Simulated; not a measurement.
# ScSi2, r2SCAN: a self-consistent calculation at fixed positions

Program: an electronic-structure code (development build), plane waves with its own PAW datasets. The cell is strained, with displaced atoms. It was generated, and needn't be a real material.

## Input

Lengths are in Å, energies in eV and positions fractional. Keys for the starting density, mixing and convergence are left out.

```yaml
crystal:
  lattice:
    - [1.746478, 3.085251, -0.009811]
    - [-1.776951, 3.102845, -0.045949]
    - [0.038212, -0.03404, 3.904677]
  atoms:
    - { symbol: Sc, position: [0.996718, 0.021343, 0.944363] }
    - { symbol: Si, position: [0.316958, 0.352961, 0.507366] }
    - { symbol: Si, position: [0.649982, 0.714219, 0.509293] }
kpoints:
  mp_grid: { grid: [6, 6, 5], shift: [0.5, 0.0, 0.5] }
magnetization:
  spin_polarized: false
scf:
  occupations: { method: cold, width: 0.0327 }
  lower_state_search: "off"
hamiltonian:
  pseudopotentials: { kind: paw }
  xc: r2scan
basis:
  ecutwfc: 500
```

## Result

- Free energy: -3417.7053 eV per cell, -1139.2351 eV per atom (its zero depends on the PAW datasets)
- Energy extrapolated to zero smearing: -3417.7053 eV per cell
- Valence electrons: 19
- k-points at the start of the run: 90
- Spin: not polarised

Electrons near each atom are the smooth valence density's integral over a sphere (radii in Å: Sc 1.40, Si 1.40). The spheres may overlap, only waves up to 11 Å⁻¹ are summed, and the values aren't ionic charges.

| Atom | Electrons |
|---|---|
| Sc 1 | 9.86 |
| Si 2 | 4.56 |
| Si 3 | 4.57 |

Long-wave Fourier components of the smooth valence density, as its integral over the cell times exp(-iG·r), in electrons:

| h k l | d, Å | Re | Im |
|---|---|---|---|
| 0 0 1 | 3.904 | 3.31 | 2.91 |
| 1 1 0 | 3.094 | 5.02 | -0.58 |
| 0 1 0 | 3.074 | 5.44 | -0.65 |
| 1 0 0 | 3.049 | 5.25 | 0.00 |
| 0 1 -1 | 2.446 | 5.03 | -2.51 |
| 1 1 -1 | 2.446 | 5.29 | -2.38 |
| 1 0 1 | 2.413 | 5.26 | 1.90 |
| 1 1 1 | 2.404 | 5.53 | 1.12 |
| 1 0 -1 | 2.393 | 5.25 | -1.58 |
| 0 1 1 | 2.385 | 5.25 | 1.00 |
| 0 0 2 | 1.952 | 3.04 | 2.44 |
| 1 2 0 | 1.787 | 3.03 | -0.74 |
| 2 1 0 | 1.772 | 3.04 | -0.31 |
| 1 -1 0 | 1.761 | 2.93 | 0.40 |

This state isn't known to be the ground state.
